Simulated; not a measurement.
# Gd2Cr2O8, LDA: a self-consistent calculation at fixed positions

Program: an electronic-structure code (development build), plane waves with its own PAW datasets. The cell matches entry 1008136 of the Crystallography Open Database, at 0.995 times its volume per atom.

## Input

Lengths are in Å, energies in eV and positions fractional. Keys for the starting density, mixing and convergence are left out.

```yaml
crystal:
  lattice:
    - [-3.596332, 3.596332, 3.152532]
    - [3.596332, -3.596332, 3.152532]
    - [3.596332, 3.596332, -3.152532]
  atoms:
    - { symbol: Gd, position: [0.0, 0.0, 0.0] }
    - { symbol: Gd, position: [0.75, 0.25, 0.5] }
    - { symbol: Cr, position: [0.5, 0.5, 0.0] }
    - { symbol: Cr, position: [0.25, 0.75, 0.5] }
    - { symbol: O, position: [0.514, 0.332, 0.182] }
    - { symbol: O, position: [0.082, 0.4, 0.318] }
    - { symbol: O, position: [0.15, 0.332, 0.818] }
    - { symbol: O, position: [0.082, 0.764, 0.682] }
    - { symbol: O, position: [0.236, 0.918, 0.318] }
    - { symbol: O, position: [0.668, 0.486, 0.818] }
    - { symbol: O, position: [0.6, 0.918, 0.682] }
    - { symbol: O, position: [0.668, 0.85, 0.182] }
kpoints:
  mp_grid: { grid: [4, 4, 4], shift: [0.0, 0.0, 0.0] }
magnetization:
  spin_polarized: false
scf:
  occupations: { method: fermi_dirac, width: 0.0428 }
  lower_state_search: "off"
hamiltonian:
  pseudopotentials: { kind: paw }
  xc: lda
basis:
  ecutwfc: 420
```

## Result

- Free energy: -29338.4837 eV per cell, -2444.8736 eV per atom (its zero depends on the PAW datasets)
- Energy extrapolated to zero smearing: -29338.2101 eV per cell
- Valence electrons: 112
- k-points at the start of the run: 13
- Spin: not polarised

Electrons near each atom are the smooth valence density's integral over a sphere (radii in Å: Gd 1.40, Cr 1.40, O 0.95). The spheres may overlap, only waves up to 11 Å⁻¹ are summed, and the values aren't ionic charges.

| Atom | Electrons |
|---|---|
| Gd 1 | 15.88 |
| Gd 2 | 15.88 |
| Cr 3 | 16.34 |
| Cr 4 | 16.34 |
| O 5 | 5.68 |
| O 6 | 5.68 |
| O 7 | 5.68 |
| O 8 | 5.68 |
| O 9 | 5.68 |
| O 10 | 5.68 |
| O 11 | 5.68 |
| O 12 | 5.68 |

Long-wave Fourier components of the smooth valence density, as its integral over the cell times exp(-iG·r), in electrons:

| h k l | d, Å | Re | Im |
|---|---|---|---|
| 0 1 -1 | 4.741 | 0.48 | 0.48 |
| 1 0 0 | 4.741 | 0.48 | 0.48 |
| 0 1 0 | 4.741 | 0.48 | -0.48 |
| 1 0 -1 | 4.741 | 0.48 | -0.48 |
| 1 -1 1 | 3.596 | 51.0 | 0.00 |
| 1 -1 -1 | 3.596 | 51.0 | 0.00 |
| 0 1 1 | 2.865 | -5.80 | -5.80 |
| 0 1 -2 | 2.865 | -5.80 | 5.80 |
| 1 0 1 | 2.865 | -5.80 | 5.80 |
| 1 -2 1 | 2.865 | -5.80 | -5.80 |
| 1 0 -2 | 2.865 | -5.80 | -5.80 |
| 1 -2 0 | 2.865 | -5.80 | 5.80 |
| 2 -1 0 | 2.865 | -5.80 | 5.80 |
| 2 -1 -1 | 2.865 | -5.80 | -5.80 |

This state isn't known to be the ground state.
